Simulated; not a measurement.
# PbF6, LC-ωPBE: a self-consistent calculation at fixed positions

Program: an electronic-structure code (development build), plane waves with its own PAW datasets. The system is an isolated atom, molecule or cluster in a periodic box.

## Input

Lengths are in Å, energies in eV and positions fractional. Keys for the starting density, mixing and convergence are left out.

```yaml
crystal:
  lattice:
    - [14.531934, 0.0, 0.0]
    - [0.0, 14.531934, 0.0]
    - [0.0, 0.0, 14.531934]
  atoms:
    - { symbol: Pb, position: [0.5, 0.5, 0.5] }
    - { symbol: F, position: [0.629458335, 0.5, 0.5] }
    - { symbol: F, position: [0.5, 0.629458335, 0.5] }
    - { symbol: F, position: [0.370541665, 0.5, 0.5] }
    - { symbol: F, position: [0.5, 0.370541665, 0.5] }
    - { symbol: F, position: [0.5, 0.5, 0.629458335] }
    - { symbol: F, position: [0.5, 0.5, 0.370541665] }
kpoints:
  mp_grid: { grid: [1, 1, 1], shift: [0, 0, 0] }
magnetization:
  spin_polarized: false
scf:
  occupations: { method: methfessel_paxton, width: 0.027 }
hamiltonian:
  pseudopotentials: { kind: paw }
  xc: lc_wpbe
basis:
  ecutwfc: 420
```

## Result

- Free energy: -16735.3009 eV per cell, -2390.7573 eV per atom (its zero depends on the PAW datasets)
- Valence electrons: 56
- k-points at the start of the run: 1
- Spin: not polarised

Electrons near each atom are the smooth valence density's integral over a sphere (radii in Å: Pb 1.40, F 0.96). The spheres may overlap, only waves up to 11 Å⁻¹ are summed, and the values aren't ionic charges.

| Atom | Electrons |
|---|---|
| Pb 1 | 13.50 |
| F 2 | 6.67 |
| F 3 | 6.67 |
| F 4 | 6.67 |
| F 5 | 6.67 |
| F 6 | 6.67 |
| F 7 | 6.67 |

Long-wave Fourier components of the smooth valence density, as its integral over the cell times exp(-iG·r), in electrons:

| h k l | d, Å | Re | Im |
|---|---|---|---|
| 0 0 1 | 14.532 | -50.6 | 0.00 |
| 0 1 0 | 14.532 | -50.6 | 0.00 |
| 1 0 0 | 14.532 | -50.6 | 0.00 |
| 0 1 1 | 10.276 | 45.4 | 0.00 |
| 0 1 -1 | 10.276 | 45.4 | 0.00 |
| 1 0 1 | 10.276 | 45.4 | 0.00 |
| 1 0 -1 | 10.276 | 45.4 | 0.00 |
| 1 1 0 | 10.276 | 45.4 | 0.00 |
| 1 -1 0 | 10.276 | 45.4 | 0.00 |
| 1 1 1 | 8.390 | -40.4 | 0.00 |
| 1 1 -1 | 8.390 | -40.4 | 0.00 |
| 1 -1 1 | 8.390 | -40.4 | 0.00 |
| 1 -1 -1 | 8.390 | -40.4 | 0.00 |
| 0 0 2 | 7.266 | 38.1 | 0.00 |

This state isn't known to be the ground state.
